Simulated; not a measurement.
# K2LiAlF6, r2SCAN: a self-consistent calculation at fixed positions

Program: an electronic-structure code (development build), plane waves with its own PAW datasets. The cell is strained, with displaced atoms. It was generated, and needn't be a real material.

## Input

Lengths are in Å, energies in eV and positions fractional. Keys for the starting density, mixing and convergence are left out.

```yaml
crystal:
  lattice:
    - [-0.004439, 3.996022, 4.001985]
    - [4.000538, -0.003051, 4.000597]
    - [4.002231, 3.996327, -0.004744]
  atoms:
    - { symbol: K, position: [0.265242, 0.252373, 0.265959] }
    - { symbol: K, position: [0.720929, 0.773476, 0.767406] }
    - { symbol: Li, position: [0.568773, 0.465483, 0.469381] }
    - { symbol: Al, position: [0.995253, 0.009988, 0.987351] }
    - { symbol: F, position: [0.768073, 0.197916, 0.233302] }
    - { symbol: F, position: [0.235613, 0.800169, 0.255392] }
    - { symbol: F, position: [0.192505, 0.766959, 0.788923] }
    - { symbol: F, position: [0.773885, 0.231349, 0.737271] }
    - { symbol: F, position: [0.242186, 0.238341, 0.770281] }
    - { symbol: F, position: [0.815584, 0.746691, 0.193922] }
kpoints:
  mp_grid: { grid: [4, 4, 4], shift: [0.0, 0.0, 0.0] }
magnetization:
  spin_polarized: false
scf:
  occupations: { method: tetrahedron }
  lower_state_search: "off"
hamiltonian:
  pseudopotentials: { kind: paw }
  xc: r2scan
basis:
  ecutwfc: 500
```

## Result

- Free energy: -8705.5095 eV per cell, -870.5510 eV per atom (its zero depends on the PAW datasets)
- Valence electrons: 66
- k-points at the start of the run: 36
- Spin: not polarised

Electrons near each atom are the smooth valence density's integral over a sphere (radii in Å: K 1.40, Li 1.40, Al 1.40, F 0.96). The spheres may overlap, only waves up to 11 Å⁻¹ are summed, and the values aren't ionic charges.

| Atom | Electrons |
|---|---|
| K 1 | 7.86 |
| K 2 | 7.86 |
| Li 3 | 3.03 |
| Al 4 | 4.24 |
| F 5 | 6.82 |
| F 6 | 6.74 |
| F 7 | 6.80 |
| F 8 | 6.79 |
| F 9 | 6.76 |
| F 10 | 6.81 |

Long-wave Fourier components of the smooth valence density, as its integral over the cell times exp(-iG·r), in electrons:

| h k l | d, Å | Re | Im |
|---|---|---|---|
| 0 0 1 | 4.623 | 3.64 | -0.17 |
| 1 0 0 | 4.623 | 4.81 | 0.58 |
| 0 1 0 | 4.621 | 5.81 | -0.49 |
| 1 1 1 | 4.616 | 0.10 | 0.50 |
| 1 1 0 | 4.004 | 2.95 | 2.92 |
| 0 1 1 | 4.004 | 3.07 | 3.71 |
| 1 0 1 | 3.998 | 2.93 | 0.27 |
| 1 0 -1 | 2.833 | 2.80 | 0.66 |
| 0 1 -1 | 2.830 | 1.28 | 4.14 |
| 1 -1 0 | 2.830 | 1.45 | -3.12 |
| 1 2 1 | 2.829 | 0.77 | -6.79 |
| 1 1 2 | 2.828 | 1.09 | -1.14 |
| 2 1 1 | 2.828 | 0.59 | 4.93 |
| 1 1 -1 | 2.415 | -4.38 | 2.22 |

This state isn't known to be the ground state.
